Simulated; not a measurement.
# S4Tl3TaBSi2Ni6, PBE: a self-consistent calculation at fixed positions

Program: an electronic-structure code (development build), plane waves with its own PAW datasets. The cell is a stack of two films. It was generated, and needn't be a real material.

## Input

Lengths are in Å, energies in eV and positions fractional. Keys for the starting density, mixing and convergence are left out.

```yaml
crystal:
  lattice:
    - [6.212889, -0.019922, 0.050782]
    - [-2.584926, 5.605679, -0.0436]
    - [0.071784, -0.03529, 8.783298]
  atoms:
    - { symbol: S, position: [0.080191, 0.412264, 0.36441] }
    - { symbol: S, position: [0.890353, 0.880114, 0.123303] }
    - { symbol: S, position: [0.524245, 0.220803, 0.124277] }
    - { symbol: S, position: [0.564699, 0.891211, 0.556592] }
    - { symbol: Tl, position: [0.141483, 0.978668, 0.457157] }
    - { symbol: Tl, position: [0.392915, 0.717285, 0.117841] }
    - { symbol: Tl, position: [0.630992, 0.471267, 0.458389] }
    - { symbol: Ta, position: [0.89958, 0.224523, 0.126102] }
    - { symbol: B, position: [0.535312, 0.59988, 0.899014] }
    - { symbol: Si, position: [0.864327, 0.275792, 0.750809] }
    - { symbol: Si, position: [0.173233, 0.928483, 0.753669] }
    - { symbol: Ni, position: [0.120229, 0.59824, 0.888023] }
    - { symbol: Ni, position: [0.930385, 0.993611, 0.898747] }
    - { symbol: Ni, position: [0.50864, 0.197488, 0.892276] }
    - { symbol: Ni, position: [0.781093, 0.607633, 0.752116] }
    - { symbol: Ni, position: [0.27814, 0.349133, 0.754761] }
    - { symbol: Ni, position: [0.526725, 0.830358, 0.75344] }
kpoints:
  mp_grid: { grid: [3, 3, 2], shift: [0.5, 0.0, 0.0] }
magnetization:
  spin_polarized: false
scf:
  occupations: { method: fermi_dirac }
  lower_state_search: "off"
hamiltonian:
  pseudopotentials: { kind: paw }
  xc: pbe
basis:
  ecutwfc: 420
```

## Result

- Free energy: -84336.7303 eV per cell, -4960.9841 eV per atom (its zero depends on the PAW datasets)
- Energy extrapolated to zero smearing: -84336.5784 eV per cell
- Valence electrons: 195
- k-points at the start of the run: 10
- Spin: not polarised

Electrons near each atom are the smooth valence density's integral over a sphere (radii in Å: S 1.32, Tl 1.40, Ta 1.40, B 1.15, Si 1.40, Ni 1.38). The spheres may overlap, only waves up to 11 Å⁻¹ are summed, and the values aren't ionic charges.

| Atom | Electrons |
|---|---|
| S 1 | 5.26 |
| S 2 | 5.77 |
| S 3 | 5.57 |
| S 4 | 5.99 |
| Tl 5 | 11.24 |
| Tl 6 | 11.37 |
| Tl 7 | 11.20 |
| Ta 8 | 11.53 |
| B 9 | 2.81 |
| Si 10 | 3.44 |
| Si 11 | 3.78 |
| Ni 12 | 17.85 |
| Ni 13 | 18.28 |
| Ni 14 | 18.02 |
| Ni 15 | 17.97 |
| Ni 16 | 17.74 |
| Ni 17 | 18.74 |

Long-wave Fourier components of the smooth valence density, as its integral over the cell times exp(-iG·r), in electrons:

| h k l | d, Å | Re | Im |
|---|---|---|---|
| 0 0 1 | 8.782 | 37.2 | 60.4 |
| 1 0 0 | 5.633 | -6.26 | 1.83 |
| 0 1 0 | 5.597 | -2.50 | 4.48 |
| 1 -1 0 | 5.221 | 9.87 | 5.26 |
| 1 0 1 | 4.767 | 6.76 | -11.7 |
| 0 1 -1 | 4.737 | 18.2 | 3.46 |
| 1 0 -1 | 4.717 | 6.96 | 11.6 |
| 0 1 1 | 4.703 | -4.31 | -11.9 |
| 1 -1 1 | 4.524 | -10.6 | 27.6 |
| 1 -1 -1 | 4.452 | -16.3 | 2.19 |
| 0 0 2 | 4.391 | -20.6 | 34.2 |
| 1 0 2 | 3.483 | 18.7 | 10.9 |
| 0 1 -2 | 3.468 | 10.7 | -6.18 |
| 1 0 -2 | 3.444 | 2.65 | -13.3 |

This state isn't known to be the ground state.
